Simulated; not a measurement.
# NCH5, PBE: a self-consistent calculation at fixed positions

Program: an electronic-structure code (development build), plane waves with its own PAW datasets. The system is an isolated atom, molecule or cluster in a periodic box.

## Input

Lengths are in Å, energies in eV and positions fractional. Keys for the starting density, mixing and convergence are left out.

```yaml
crystal:
  lattice:
    - [10.48714, 0.0, 0.0]
    - [0.0, 11.197616, 0.0]
    - [0.0, 0.0, 10.62248]
  atoms:
    - { symbol: "N", position: [0.533109722, 0.568611429, 0.488057837] }
    - { symbol: C, position: [0.500113795, 0.440136052, 0.497106049] }
    - { symbol: H, position: [0.586964577, 0.579973887, 0.407772993] }
    - { symbol: H, position: [0.449672357, 0.613171202, 0.463093856] }
    - { symbol: H, position: [0.566272731, 0.386828798, 0.441265821] }
    - { symbol: H, position: [0.413035423, 0.418832432, 0.45270063] }
    - { symbol: H, position: [0.496593643, 0.411406818, 0.592227007] }
kpoints:
  mp_grid: { grid: [1, 1, 1], shift: [0.0, 0.0, 0.0] }
magnetization:
  spin_polarized: false
scf:
  occupations: { method: cold, width: 0.0129 }
  lower_state_search: "off"
hamiltonian:
  pseudopotentials: { kind: paw }
  xc: pbe
basis:
  ecutwfc: 420
```

## Result

- Free energy: -715.2537 eV per cell, -102.1791 eV per atom (its zero depends on the PAW datasets)
- Energy extrapolated to zero smearing: -715.2537 eV per cell
- Valence electrons: 14
- k-points at the start of the run: 1
- Spin: not polarised

Electrons near each atom are the smooth valence density's integral over a sphere (radii in Å: N 1.02, C 1.06, H 0.66). The spheres may overlap, only waves up to 11 Å⁻¹ are summed, and the values aren't ionic charges.

| Atom | Electrons |
|---|---|
| N 1 | 5.39 |
| C 2 | 4.74 |
| H 3 | 0.95 |
| H 4 | 0.93 |
| H 5 | 0.88 |
| H 6 | 0.93 |
| H 7 | 0.92 |

Long-wave Fourier components of the smooth valence density, as its integral over the cell times exp(-iG·r), in electrons:

| h k l | d, Å | Re | Im |
|---|---|---|---|
| 0 1 0 | 11.198 | -12.0 | 0.15 |
| 0 0 1 | 10.623 | -13.0 | -1.13 |
| 1 0 0 | 10.487 | -13.0 | 1.15 |
| 0 1 1 | 7.707 | 11.5 | 0.75 |
| 0 1 -1 | 7.707 | 10.8 | -1.13 |
| 1 1 0 | 7.654 | 10.6 | -1.12 |
| 1 -1 0 | 7.654 | 11.6 | -0.85 |
| 1 0 1 | 7.463 | 12.3 | -0.08 |
| 1 0 -1 | 7.463 | 11.9 | -2.01 |
| 1 1 1 | 6.210 | -10.4 | 0.34 |
| 1 1 -1 | 6.210 | -9.41 | 1.83 |
| 1 -1 1 | 6.210 | -10.7 | -0.15 |
| 1 -1 -1 | 6.210 | -11.0 | 1.58 |
| 0 2 0 | 5.599 | 6.96 | -0.29 |

This state isn't known to be the ground state.
